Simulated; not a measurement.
# O4Ag4Rb4, PBEsol: a self-consistent calculation at fixed positions

Program: an electronic-structure code (development build), plane waves with its own PAW datasets. The cell is a slab in vacuum. It was generated, and needn't be a real material.

## Input

Lengths are in Å, energies in eV and positions fractional. Keys for the starting density, mixing and convergence are left out.

```yaml
crystal:
  lattice:
    - [5.761254, 0.0, 0.0]
    - [-2.885955, -7.109541, 0.0]
    - [0.0, 0.0, 19.915958]
  atoms:
    - { symbol: O, position: [0.634543, 0.776288, 0.278787] }
    - { symbol: O, position: [0.357807, 0.224545, 0.274994] }
    - { symbol: O, position: [0.348854, 0.199567, 0.077395] }
    - { symbol: O, position: [0.64888, 0.77691, 0.08003] }
    - { symbol: Ag, position: [0.358554, 0.210715, 0.180085] }
    - { symbol: Ag, position: [0.513992, 0.495862, 0.072128] }
    - { symbol: Ag, position: [0.635952, 0.798757, 0.173777] }
    - { symbol: Ag, position: [0.496622, 0.490547, 0.280719] }
    - { symbol: Rb, position: [0.848017, 0.188781, 0.065773] }
    - { symbol: Rb, position: [0.146447, 0.808231, 0.070139] }
    - { symbol: Rb, position: [0.182699, 0.82303, 0.285635] }
    - { symbol: Rb, position: [0.815959, 0.192315, 0.292129] }
kpoints:
  mp_grid: { grid: [4, 3, 1], shift: [0.5, 0.5, 0.0] }
magnetization:
  spin_polarized: false
scf:
  occupations: { method: fermi_dirac, width: 0.1393 }
  lower_state_search: "off"
hamiltonian:
  pseudopotentials: { kind: paw }
  xc: pbesol
basis:
  ecutwfc: 420
```

## Result

- Free energy: -45197.4370 eV per cell, -3766.4531 eV per atom (its zero depends on the PAW datasets)
- Energy extrapolated to zero smearing: -45197.4326 eV per cell
- Valence electrons: 136
- k-points at the start of the run: 6
- Spin: not polarised

Electrons near each atom are the smooth valence density's integral over a sphere (radii in Å: O 0.95, Ag 1.40, Rb 1.40). The spheres may overlap, only waves up to 11 Å⁻¹ are summed, and the values aren't ionic charges.

| Atom | Electrons |
|---|---|
| O 1 | 5.55 |
| O 2 | 5.69 |
| O 3 | 5.54 |
| O 4 | 5.65 |
| Ag 5 | 18.43 |
| Ag 6 | 18.20 |
| Ag 7 | 18.40 |
| Ag 8 | 18.42 |
| Rb 9 | 7.47 |
| Rb 10 | 7.47 |
| Rb 11 | 7.47 |
| Rb 12 | 7.46 |

Long-wave Fourier components of the smooth valence density, as the integral over the cell of the density times exp(-iG·r), in electrons:

| h k l | d, Å | Re | Im |
|---|---|---|---|
| 0 0 1 | 19.916 | 50.3 | -102 |
| 0 0 2 | 9.958 | -36.2 | -47.2 |
| 0 1 0 | 7.109 | -9.11 | -1.78 |
| 0 1 1 | 6.696 | -3.87 | 5.36 |
| 0 1 -1 | 6.696 | -0.73 | -4.32 |
| 0 0 3 | 6.639 | 0.04 | -0.42 |
| 0 1 2 | 5.786 | -0.82 | -1.89 |
| 0 1 -2 | 5.786 | -3.65 | 5.08 |
| 1 -1 0 | 5.341 | 50.0 | -2.47 |
| 1 0 0 | 5.338 | -55.0 | 0.68 |
| 1 -1 1 | 5.159 | 18.9 | -40.1 |
| 1 -1 -1 | 5.159 | 22.0 | 37.3 |
| 1 0 1 | 5.156 | -20.2 | 45.3 |
| 1 0 -1 | 5.156 | -19.2 | -42.5 |

This state isn't known to be the ground state.
